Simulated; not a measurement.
# Mn2C2O6, a composed functional: a self-consistent calculation at fixed positions

Program: an electronic-structure code (development build), plane waves with its own PAW datasets. The cell is strained, with displaced atoms. It was generated, and needn't be a real material.

## Input

Lengths are in Å, energies in eV and positions fractional. Keys for the starting density, mixing and convergence are left out.

```yaml
crystal:
  lattice:
    - [4.777916, 0.034813, -0.02761]
    - [-2.358809, 4.132966, 0.003897]
    - [-2.409066, 1.353555, 5.273606]
  atoms:
    - { symbol: Mn, position: [0.014938, 0.043711, 0.008381] }
    - { symbol: Mn, position: [0.508864, 0.525327, 0.503636] }
    - { symbol: C, position: [0.274196, 0.791535, 0.752792] }
    - { symbol: C, position: [0.750298, 0.244129, 0.24354] }
    - { symbol: O, position: [0.512643, 0.73912, 0.751377] }
    - { symbol: O, position: [0.254151, 0.028077, 0.748996] }
    - { symbol: O, position: [0.94856, 0.465096, 0.741376] }
    - { symbol: O, position: [0.491078, 0.237886, 0.259717] }
    - { symbol: O, position: [0.750026, 0.963246, 0.264356] }
    - { symbol: O, position: [0.032656, 0.542331, 0.2524] }
kpoints:
  mp_grid: { grid: [5, 5, 4], shift: [0.5, 0.5, 0.5] }
magnetization:
  spin_polarized: false
scf:
  occupations: { method: fermi_dirac }
  lower_state_search: "off"
hamiltonian:
  pseudopotentials: { kind: paw }
  xc: { exchange: rpbe, correlation: lda }
basis:
  ecutwfc: 420
```

## Result

- Free energy: -11831.2674 eV per cell, -1183.1267 eV per atom (its zero depends on the PAW datasets)
- Energy extrapolated to zero smearing: -11831.0601 eV per cell
- Valence electrons: 74
- k-points at the start of the run: 50
- Spin: not polarised

Electrons near each atom are the smooth valence density's integral over a sphere (radii in Å: Mn 1.40, C 1.06, O 0.95). The spheres may overlap, only waves up to 11 Å⁻¹ are summed, and the values aren't ionic charges.

| Atom | Electrons |
|---|---|
| Mn 1 | 14.17 |
| Mn 2 | 14.30 |
| C 3 | 5.78 |
| C 4 | 5.63 |
| O 5 | 5.97 |
| O 6 | 6.15 |
| O 7 | 5.71 |
| O 8 | 6.01 |
| O 9 | 5.98 |
| O 10 | 5.82 |

Long-wave Fourier components of the smooth valence density, as its integral over the cell times exp(-iG·r), in electrons:

| h k l | d, Å | Re | Im |
|---|---|---|---|
| 0 0 1 | 5.263 | -1.04 | -0.38 |
| 0 1 0 | 4.018 | 0.47 | -0.91 |
| 1 0 0 | 4.016 | -0.82 | 0.32 |
| 1 -1 -1 | 3.989 | -0.52 | 0.77 |
| 1 0 -1 | 3.704 | 11.5 | -0.63 |
| 0 1 1 | 3.666 | 11.8 | -5.74 |
| 1 -1 0 | 3.638 | 10.4 | 2.14 |
| 0 1 -1 | 2.867 | 28.2 | -3.21 |
| 1 -1 -2 | 2.859 | 30.2 | 4.78 |
| 1 0 1 | 2.848 | 29.4 | -3.16 |
| 0 0 2 | 2.631 | -8.67 | -0.62 |
| 1 0 -2 | 2.532 | 1.06 | 0.58 |
| 0 1 2 | 2.507 | -1.13 | -0.95 |
| 1 -1 1 | 2.496 | 0.38 | 0.76 |

This state isn't known to be the ground state.
